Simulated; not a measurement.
# Ca2Na2C3O9, a composed functional: a self-consistent calculation at fixed positions

Program: an electronic-structure code (development build), plane waves with its own PAW datasets. The cell matches entry 9009888 of the Crystallography Open Database, at 0.995 times its volume per atom.

## Input

Lengths are in Å, energies in eV and positions fractional. Keys for the starting density, mixing and convergence are left out.

```yaml
crystal:
  lattice:
    - [-4.938945, 0.0, 0.0]
    - [0.0, -5.507019, 3.548213]
    - [0.0, 5.507019, 3.548213]
  atoms:
    - { symbol: Ca, position: [0.5, 0.7795, 0.2125] }
    - { symbol: Ca, position: [0.5, 0.2125, 0.7795] }
    - { symbol: Na, position: [0.0, 0.9263, 0.9263] }
    - { symbol: Na, position: [0.5, 0.6122, 0.6122] }
    - { symbol: C, position: [0.0, 0.8736, 0.4658] }
    - { symbol: C, position: [0.0, 0.4658, 0.8736] }
    - { symbol: O, position: [0.0, 0.8757, 0.2727] }
    - { symbol: O, position: [0.0, 0.2727, 0.8757] }
    - { symbol: O, position: [0.7739, 0.8696, 0.5608] }
    - { symbol: O, position: [0.2261, 0.5608, 0.8696] }
    - { symbol: O, position: [0.2261, 0.8696, 0.5608] }
    - { symbol: O, position: [0.7739, 0.5608, 0.8696] }
    - { symbol: C, position: [0.5, 0.2253, 0.2253] }
    - { symbol: O, position: [0.5, 0.0415, 0.0415] }
    - { symbol: O, position: [0.5, 0.2098, 0.4124] }
    - { symbol: O, position: [0.5, 0.4124, 0.2098] }
kpoints:
  mp_grid: { grid: [4, 3, 3], shift: [0.0, 0.5, 0.5] }
magnetization:
  spin_polarized: false
scf:
  occupations: { method: cold, width: 0.0519 }
  lower_state_search: "off"
hamiltonian:
  pseudopotentials: { kind: paw }
  xc: { exchange: r2scan, correlation: pbe }
basis:
  ecutwfc: 500
```

## Result

- Free energy: -12505.8805 eV per cell, -781.6175 eV per atom (its zero depends on the PAW datasets)
- Energy extrapolated to zero smearing: -12505.8805 eV per cell
- Valence electrons: 104
- k-points at the start of the run: 12
- Spin: not polarised

Electrons near each atom are the smooth valence density's integral over a sphere (radii in Å: Ca 1.40, Na 1.40, C 1.06, O 0.95). The spheres may overlap, only waves up to 11 Å⁻¹ are summed, and the values aren't ionic charges.

| Atom | Electrons |
|---|---|
| Ca 1 | 8.45 |
| Ca 2 | 8.45 |
| Na 3 | 8.29 |
| Na 4 | 8.47 |
| C 5 | 6.06 |
| C 6 | 6.06 |
| O 7 | 6.03 |
| O 8 | 6.03 |
| O 9 | 6.04 |
| O 10 | 6.04 |
| O 11 | 6.04 |
| O 12 | 6.04 |
| C 13 | 6.03 |
| O 14 | 6.01 |
| O 15 | 6.04 |
| O 16 | 6.04 |

Long-wave Fourier components of the smooth valence density, as its integral over the cell times exp(-iG·r), in electrons:

| h k l | d, Å | Re | Im |
|---|---|---|---|
| 0 1 0 | 5.965 | 6.63 | 8.39 |
| 0 0 1 | 5.965 | 6.63 | 8.39 |
| 0 1 -1 | 5.507 | -8.93 | 0.00 |
| 1 0 0 | 4.939 | -14.6 | 0.00 |
| 1 0 1 | 3.804 | 8.91 | 11.3 |
| 1 0 -1 | 3.804 | 8.91 | -11.3 |
| 1 1 0 | 3.804 | 8.91 | 11.3 |
| 1 -1 0 | 3.804 | 8.91 | -11.3 |
| 1 1 -1 | 3.677 | -11.6 | 0.00 |
| 1 -1 1 | 3.677 | -11.6 | 0.00 |
| 0 1 1 | 3.548 | -1.52 | -17.4 |
| 0 1 -2 | 3.261 | -1.59 | 10.4 |
| 0 2 -1 | 3.261 | -1.59 | -10.4 |
| 0 2 0 | 2.983 | -1.58 | 8.68 |

This state isn't known to be the ground state.
